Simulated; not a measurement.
# Rh3La, r2SCAN: a self-consistent calculation at fixed positions

Program: an electronic-structure code (development build), plane waves with its own PAW datasets. The cell is a known structure type with other elements put in, at an estimated volume. It was generated, and needn't be a real material.

## Input

Lengths are in Å, energies in eV and positions fractional. Keys for the starting density, mixing and convergence are left out.

```yaml
crystal:
  lattice:
    - [3.869118, 0.0, 0.0]
    - [0.0, 3.869118, 0.0]
    - [0.0, 0.0, 3.869118]
  atoms:
    - { symbol: Rh, position: [0.0, 0.5, 0.5] }
    - { symbol: Rh, position: [0.5, 0.0, 0.5] }
    - { symbol: Rh, position: [0.5, 0.5, 0.0] }
    - { symbol: La, position: [0.0, 0.0, 0.0] }
kpoints:
  mp_grid: { grid: [5, 5, 5], shift: [0.5, 0.5, 0.5] }
magnetization:
  spin_polarized: false
scf:
  occupations: { method: fermi_dirac, width: 0.0212 }
  lower_state_search: "off"
hamiltonian:
  pseudopotentials: { kind: paw }
  xc: r2scan
basis:
  ecutwfc: 500
```

## Result

- Free energy: -25510.6657 eV per cell, -6377.6664 eV per atom (its zero depends on the PAW datasets)
- Energy extrapolated to zero smearing: -25510.6613 eV per cell
- Valence electrons: 62
- k-points at the start of the run: 10
- Spin: not polarised

Electrons near each atom are the smooth valence density's integral over a sphere (radii in Å: Rh 1.40, La 1.40). The spheres may overlap, only waves up to 11 Å⁻¹ are summed, and the values aren't ionic charges.

| Atom | Electrons |
|---|---|
| Rh 1 | 16.69 |
| Rh 2 | 16.69 |
| Rh 3 | 16.69 |
| La 4 | 8.97 |

Long-wave Fourier components of the smooth valence density, as the integral over the cell of the density times exp(-iG·r), in electrons:

| h k l | d, Å | Re | Im |
|---|---|---|---|
| 0 0 1 | 3.869 | -6.88 | 0.00 |
| 0 1 0 | 3.869 | -6.88 | 0.00 |
| 1 0 0 | 3.869 | -6.88 | 0.00 |
| 0 1 1 | 2.736 | -6.48 | 0.00 |
| 0 1 -1 | 2.736 | -6.48 | 0.00 |
| 1 0 1 | 2.736 | -6.48 | 0.00 |
| 1 0 -1 | 2.736 | -6.48 | 0.00 |
| 1 1 0 | 2.736 | -6.48 | 0.00 |
| 1 -1 0 | 2.736 | -6.48 | 0.00 |
| 1 1 1 | 2.234 | 25.6 | 0.00 |
| 1 1 -1 | 2.234 | 25.6 | 0.00 |
| 1 -1 1 | 2.234 | 25.6 | 0.00 |
| 1 -1 -1 | 2.234 | 25.6 | 0.00 |
| 0 0 2 | 1.935 | 20.1 | 0.00 |

This state isn't known to be the ground state.
